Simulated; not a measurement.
# SiNiF6, r2SCAN: a self-consistent calculation at fixed positions

Program: an electronic-structure code (development build), plane waves with its own PAW datasets. The cell is a known structure type with other elements put in, then strained and with its atoms displaced. It was generated, and needn't be a real material.

## Input

Lengths are in Å, energies in eV and positions fractional. Keys for the starting density, mixing and convergence are left out.

```yaml
crystal:
  lattice:
    - [4.89522, -0.004974, 0.080376]
    - [-2.451918, 4.390412, -0.007323]
    - [0.076871, -2.890342, 4.605314]
  atoms:
    - { symbol: Si, position: [0.964848, 0.989961, 0.994769] }
    - { symbol: Ni, position: [0.518586, 0.999643, 0.491163] }
    - { symbol: F, position: [0.229189, 0.852197, 0.760242] }
    - { symbol: F, position: [0.888415, 0.097251, 0.76586] }
    - { symbol: F, position: [0.609573, 0.496857, 0.724445] }
    - { symbol: F, position: [0.762548, 0.126347, 0.227273] }
    - { symbol: F, position: [0.12543, 0.833537, 0.238146] }
    - { symbol: F, position: [0.345876, 0.467, 0.241892] }
kpoints:
  mp_grid: { grid: [5, 5, 4], shift: [0.0, 0.0, 0.5] }
magnetization:
  spin_polarized: true
  magnetic_field: -12.68
scf:
  occupations: { method: fermi_dirac, width: 0.0183 }
hamiltonian:
  pseudopotentials: { kind: paw }
  xc: r2scan
total_charge: 1
basis:
  ecutwfc: 500
```

## Result

- Free energy: -11347.9175 eV per cell, -1418.4897 eV per atom (its zero depends on the PAW datasets)
- Energy extrapolated to zero smearing: -11347.9175 eV per cell
- Valence electrons: 63
- k-points at the start of the run: 50
- Spin: collinear
- Total spin moment of the cell: about -3.0 μB

Electrons near each atom are the smooth valence density's integral over a sphere (radii in Å: Si 1.40, Ni 1.38, F 0.96). The spheres may overlap, only waves up to 11 Å⁻¹ are summed, and the values aren't ionic charges. The spin moments are the program's own, from other spheres that don't overlap.

| Atom | Electrons | Spin moment, μB |
|---|---|---|
| Si 1 | 4.83 | 0.00 |
| Ni 2 | 17.05 | -2.18 |
| F 3 | 6.65 | -0.12 |
| F 4 | 6.77 | -0.06 |
| F 5 | 6.66 | -0.13 |
| F 6 | 6.77 | -0.06 |
| F 7 | 6.61 | -0.23 |
| F 8 | 6.67 | -0.12 |

Long-wave Fourier components of the smooth valence density, as its integral over the cell times exp(-iG·r), in electrons:

| h k l | d, Å | Re | Im |
|---|---|---|---|
| 0 0 1 | 4.625 | -11.7 | -0.77 |
| 0 1 -1 | 4.165 | -9.35 | -0.87 |
| 1 0 0 | 4.122 | -11.1 | 0.42 |
| 1 -1 0 | 4.064 | -12.5 | 2.55 |
| 0 1 0 | 3.734 | 19.2 | 1.01 |
| 1 -1 1 | 3.676 | 19.0 | 3.56 |
| 1 0 -1 | 3.580 | 21.2 | -2.04 |
| 1 0 1 | 2.740 | 10.0 | -1.29 |
| 0 1 -2 | 2.701 | 10.1 | -4.29 |
| 1 -1 -1 | 2.667 | 7.20 | -3.33 |
| 1 -2 1 | 2.513 | -0.74 | 2.75 |
| 1 1 -1 | 2.508 | -0.33 | -3.41 |
| 2 -1 0 | 2.447 | -2.02 | -0.51 |
| 0 1 1 | 2.361 | -10.9 | 0.05 |

This state isn't known to be the ground state.
